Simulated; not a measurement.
# PtSnHf, a composed functional: a self-consistent calculation at fixed positions

Program: an electronic-structure code (development build), plane waves with its own PAW datasets. The cell is disordered. It was generated, and needn't be a real material.

## Input

Lengths are in Å, energies in eV and positions fractional. Keys for the starting density, mixing and convergence are left out.

```yaml
crystal:
  lattice:
    - [3.865194, 0.887703, -0.63585]
    - [0.13495, 4.175268, -0.413973]
    - [-0.00268, 0.037989, 4.12277]
  atoms:
    - { symbol: Pt, position: [0.131835, 0.405219, 0.002928] }
    - { symbol: Sn, position: [0.576902, 0.368226, 0.621985] }
    - { symbol: Hf, position: [0.138549, 0.94028, 0.44035] }
kpoints:
  mp_grid: { grid: [5, 5, 5], shift: [0.0, 0.0, 0.5] }
magnetization:
  spin_polarized: false
scf:
  occupations: { method: fermi_dirac, width: 0.1306 }
  lower_state_search: "off"
hamiltonian:
  pseudopotentials: { kind: paw }
  xc: { exchange: rpw86, correlation: pbe }
basis:
  ecutwfc: 420
```

## Result

- Free energy: -34466.7251 eV per cell, -11488.9084 eV per atom (its zero depends on the PAW datasets)
- Energy extrapolated to zero smearing: -34466.6477 eV per cell
- Valence electrons: 58
- k-points at the start of the run: 63
- Spin: not polarised

Electrons near each atom are the smooth valence density's integral over a sphere (radii in Å: Pt 1.40, Sn 1.40, Hf 1.40). The spheres may overlap, only waves up to 11 Å⁻¹ are summed, and the values aren't ionic charges.

| Atom | Electrons |
|---|---|
| Pt 1 | 17.19 |
| Sn 2 | 12.77 |
| Hf 3 | 24.08 |

Long-wave Fourier components of the smooth valence density, as the integral over the cell of the density times exp(-iG·r), in electrons:

| h k l | d, Å | Re | Im |
|---|---|---|---|
| 0 0 1 | 4.067 | -12.8 | -0.67 |
| 0 1 0 | 4.041 | 0.93 | -7.57 |
| 1 0 0 | 3.834 | 12.9 | -20.3 |
| 1 1 0 | 3.225 | 12.9 | -3.07 |
| 1 0 -1 | 3.005 | 9.85 | 10.9 |
| 0 1 -1 | 2.941 | -26.0 | 1.86 |
| 0 1 1 | 2.797 | -12.9 | -16.2 |
| 1 1 -1 | 2.745 | -23.6 | 7.81 |
| 1 0 1 | 2.615 | -5.35 | -6.38 |
| 1 -1 0 | 2.482 | 5.25 | -11.9 |
| 1 1 1 | 2.354 | -28.2 | 6.37 |
| 1 -1 -1 | 2.176 | -5.36 | 23.4 |
| 1 -1 1 | 2.065 | -6.38 | 20.9 |
| 0 0 2 | 2.033 | 15.9 | 2.87 |

This state isn't known to be the ground state.
